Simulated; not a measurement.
# Bi6Co8, r2SCAN +U: a self-consistent calculation at fixed positions

Program: an electronic-structure code (development build), plane waves with its own PAW datasets. The cell is a known structure type with other elements put in, at an estimated volume. It was generated, and needn't be a real material.

## Input

Lengths are in Å, energies in eV and positions fractional. Keys for the starting density, mixing and convergence are left out.

```yaml
crystal:
  lattice:
    - [-4.374896, 4.374896, 4.374896]
    - [4.374896, -4.374896, 4.374896]
    - [4.374896, 4.374896, -4.374896]
  atoms:
    - { symbol: Bi, position: [0.25, 0.625, 0.375] }
    - { symbol: Bi, position: [0.375, 0.25, 0.625] }
    - { symbol: Bi, position: [0.75, 0.875, 0.125] }
    - { symbol: Bi, position: [0.125, 0.75, 0.875] }
    - { symbol: Bi, position: [0.625, 0.375, 0.25] }
    - { symbol: Bi, position: [0.875, 0.125, 0.75] }
    - { symbol: Co, position: [0.146, 0.146, 0.146] }
    - { symbol: Co, position: [0.854, 0.5, 0.0] }
    - { symbol: Co, position: [0.5, 0.0, 0.354] }
    - { symbol: Co, position: [0.0, 0.854, 0.5] }
    - { symbol: Co, position: [0.354, 0.5, 0.0] }
    - { symbol: Co, position: [0.646, 0.646, 0.646] }
    - { symbol: Co, position: [0.0, 0.354, 0.5] }
    - { symbol: Co, position: [0.5, 0.0, 0.854] }
kpoints:
  mp_grid: { grid: [3, 3, 3], shift: [0.5, 0.5, 0.5] }
magnetization:
  spin_polarized: false
scf:
  occupations: { method: gaussian, width: 0.2278 }
  lower_state_search: "off"
hamiltonian:
  pseudopotentials: { kind: paw }
  xc: r2scan
  hubbard:
    projectors: all-electron-ortho-atomic
    sites: [{ species: Co, l: d, u_eff: 2.24 }]
basis:
  ecutwfc: 500
```

## Result

- Free energy: -115488.2564 eV per cell, -8249.1612 eV per atom (its zero depends on the PAW datasets)
- Energy extrapolated to zero smearing: -115487.9610 eV per cell
- Valence electrons: 226
- k-points at the start of the run: 4
- Spin: not polarised

Electrons near each atom are the smooth valence density's integral over a sphere (radii in Å: Bi 1.40, Co 1.39). The spheres may overlap, only waves up to 11 Å⁻¹ are summed, and the values aren't ionic charges.

| Atom | Electrons |
|---|---|
| Bi 1 | 12.79 |
| Bi 2 | 12.79 |
| Bi 3 | 12.79 |
| Bi 4 | 12.79 |
| Bi 5 | 12.79 |
| Bi 6 | 12.79 |
| Co 7 | 16.09 |
| Co 8 | 16.09 |
| Co 9 | 16.09 |
| Co 10 | 16.09 |
| Co 11 | 16.09 |
| Co 12 | 16.09 |
| Co 13 | 16.09 |
| Co 14 | 16.09 |

Eigenvalues of the Hubbard occupation matrices (for one spin):

- Co 7 3d: 0.54 0.54 0.97 0.97 0.97
- Co 8 3d: 0.54 0.54 0.97 0.97 0.97
- Co 9 3d: 0.54 0.54 0.97 0.97 0.97
- Co 10 3d: 0.54 0.54 0.97 0.97 0.97
- Co 11 3d: 0.54 0.54 0.97 0.97 0.97
- Co 12 3d: 0.54 0.54 0.97 0.97 0.97
- Co 13 3d: 0.54 0.54 0.97 0.97 0.97
- Co 14 3d: 0.54 0.54 0.97 0.97 0.97

Long-wave Fourier components of the smooth valence density, as its integral over the cell times exp(-iG·r), in electrons:

| h k l | d, Å | Re | Im |
|---|---|---|---|
| 0 1 1 | 3.572 | -15.6 | -0.01 |
| 0 1 -2 | 3.572 | -15.6 | -0.01 |
| 0 2 -1 | 3.572 | 15.6 | -0.01 |
| 1 0 1 | 3.572 | -15.6 | -0.01 |
| 1 0 -2 | 3.572 | 15.6 | 0.01 |
| 1 1 0 | 3.572 | -15.6 | -0.01 |
| 1 1 -2 | 3.572 | 15.6 | 0.01 |
| 1 -2 0 | 3.572 | -15.6 | -0.01 |
| 1 -2 1 | 3.572 | 15.6 | 0.01 |
| 2 0 -1 | 3.572 | -15.6 | 0.01 |
| 2 -1 0 | 3.572 | 15.6 | -0.01 |
| 2 -1 -1 | 3.572 | 15.6 | -0.01 |
| 0 0 2 | 3.094 | 21.6 | 0.00 |
| 0 2 0 | 3.094 | 21.6 | 0.00 |

This state isn't known to be the ground state.
